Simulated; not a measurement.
# N4S4Sr2C4, a composed functional: a self-consistent calculation at fixed positions

Program: an electronic-structure code (development build), plane waves with its own PAW datasets. The cell matches entry 1532305 of the Crystallography Open Database, at 1.005 times its volume per atom.

## Input

Lengths are in Å, energies in eV and positions fractional. Keys for the starting density, mixing and convergence are left out.

```yaml
crystal:
  lattice:
    - [4.935533, 3.319903, 0.0]
    - [4.935533, -3.319903, 0.0]
    - [0.184821, 0.0, -8.207278]
  atoms:
    - { symbol: "N", position: [0.7204, 0.1626, 0.4471] }
    - { symbol: "N", position: [0.8374, 0.2796, 0.0529] }
    - { symbol: "N", position: [0.2796, 0.8374, 0.5529] }
    - { symbol: "N", position: [0.1626, 0.7204, 0.9471] }
    - { symbol: S, position: [0.2433, 0.3501, 0.3261] }
    - { symbol: S, position: [0.6499, 0.7567, 0.1739] }
    - { symbol: S, position: [0.7567, 0.6499, 0.6739] }
    - { symbol: S, position: [0.3501, 0.2433, 0.8261] }
    - { symbol: Sr, position: [0.098, 0.902, 0.25] }
    - { symbol: Sr, position: [0.902, 0.098, 0.75] }
    - { symbol: C, position: [0.5198, 0.2412, 0.3972] }
    - { symbol: C, position: [0.7588, 0.4802, 0.1028] }
    - { symbol: C, position: [0.4802, 0.7588, 0.6028] }
    - { symbol: C, position: [0.2412, 0.5198, 0.8972] }
kpoints:
  mp_grid: { grid: [3, 3, 3], shift: [0.5, 0.5, 0.0] }
magnetization:
  spin_polarized: false
scf:
  occupations: { method: fermi_dirac }
  lower_state_search: "off"
hamiltonian:
  pseudopotentials: { kind: paw }
  xc:
    exchange: { pbe: { weight: 1.0, kappa: 0.711, mu: 0.2071 } }
    correlation: pbe
basis:
  ecutwfc: 420
```

## Result

- Free energy: -13203.8205 eV per cell, -943.1300 eV per atom (its zero depends on the PAW datasets)
- Energy extrapolated to zero smearing: -13203.8205 eV per cell
- Valence electrons: 80
- k-points at the start of the run: 10
- Spin: not polarised

Electrons near each atom are the smooth valence density's integral over a sphere (radii in Å: N 1.02, S 1.32, Sr 1.40, C 1.06). The spheres may overlap, only waves up to 11 Å⁻¹ are summed, and the values aren't ionic charges.

| Atom | Electrons |
|---|---|
| N 1 | 5.31 |
| N 2 | 5.31 |
| N 3 | 5.31 |
| N 4 | 5.31 |
| S 5 | 5.66 |
| S 6 | 5.66 |
| S 7 | 5.66 |
| S 8 | 5.66 |
| Sr 9 | 7.98 |
| Sr 10 | 7.98 |
| C 11 | 4.80 |
| C 12 | 4.80 |
| C 13 | 4.80 |
| C 14 | 4.80 |

Long-wave Fourier components of the smooth valence density, as its integral over the cell times exp(-iG·r), in electrons:

| h k l | d, Å | Re | Im |
|---|---|---|---|
| 0 1 0 | 5.509 | 3.92 | 0.00 |
| 1 0 0 | 5.509 | 3.92 | 0.00 |
| 1 1 0 | 4.934 | 13.2 | 0.00 |
| 1 0 1 | 4.601 | 8.27 | 0.00 |
| 0 1 1 | 4.601 | -8.27 | 0.00 |
| 0 1 -1 | 4.548 | -8.22 | 0.00 |
| 1 0 -1 | 4.548 | 8.22 | 0.00 |
| 0 0 2 | 4.104 | -5.00 | 0.00 |
| 1 -1 0 | 3.320 | -2.22 | 0.00 |
| 1 0 2 | 3.311 | 6.75 | 0.00 |
| 0 1 2 | 3.311 | 6.75 | 0.00 |
| 1 0 -2 | 3.271 | -17.8 | 0.00 |
| 0 1 -2 | 3.271 | -17.8 | 0.00 |
| 1 1 2 | 3.191 | -15.9 | 0.00 |

This state isn't known to be the ground state.
